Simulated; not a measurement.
# BeN, PBE: a self-consistent calculation at fixed positions

Program: an electronic-structure code (development build), plane waves with its own PAW datasets. The system is an isolated atom, molecule or cluster in a periodic box.

## Input

Lengths are in Å, energies in eV and positions fractional. Keys for the starting density, mixing and convergence are left out.

```yaml
crystal:
  lattice:
    - [9.280297, 0.0, 0.0]
    - [0.0, 10.369404, 0.0]
    - [0.0, 0.0, 11.333188]
  atoms:
    - { symbol: Be, position: [0.735424, 0.496096, 0.792263] }
    - { symbol: "N", position: [0.652507, 0.389354, 0.752929] }
kpoints:
  mp_grid: { grid: [1, 1, 1], shift: [0.0, 0.0, 0.0] }
magnetization:
  spin_polarized: false
scf:
  occupations: { method: methfessel_paxton, width: 0.0532 }
  lower_state_search: "off"
hamiltonian:
  pseudopotentials: { kind: paw }
  xc: pbe
basis:
  ecutwfc: 420
```

## Result

- Free energy: -469.4339 eV per cell, -234.7169 eV per atom (its zero depends on the PAW datasets)
- Energy extrapolated to zero smearing: -469.4284 eV per cell
- Valence electrons: 7
- k-points at the start of the run: 1
- Spin: not polarised

Electrons near each atom are the smooth valence density's integral over a sphere (radii in Å: Be 1.31, N 1.02). The spheres may overlap, only waves up to 11 Å⁻¹ are summed, and the values aren't ionic charges.

| Atom | Electrons |
|---|---|
| Be 1 | 2.51 |
| N 2 | 4.54 |

Long-wave Fourier components of the smooth valence density, as its integral over the cell times exp(-iG·r), in electrons:

| h k l | d, Å | Re | Im |
|---|---|---|---|
| 0 0 1 | 11.333 | 0.40 | 6.62 |
| 0 1 0 | 10.369 | -5.38 | -3.54 |
| 1 0 0 | 9.280 | -3.22 | 5.54 |
| 0 1 1 | 7.650 | 3.05 | -5.19 |
| 0 1 -1 | 7.650 | -3.74 | 4.96 |
| 1 0 1 | 7.180 | -5.35 | -2.74 |
| 1 0 -1 | 7.180 | 5.12 | 3.42 |
| 1 1 0 | 6.915 | 5.17 | -2.46 |
| 1 -1 0 | 6.915 | -0.36 | -6.10 |
| 1 1 1 | 5.903 | 2.48 | 4.69 |
| 1 1 -1 | 5.903 | -2.10 | -5.21 |
| 1 -1 1 | 5.903 | 5.80 | -0.67 |
| 1 -1 -1 | 5.903 | -5.80 | 0.03 |
| 0 0 2 | 5.667 | -5.66 | 0.62 |

This state isn't known to be the ground state.
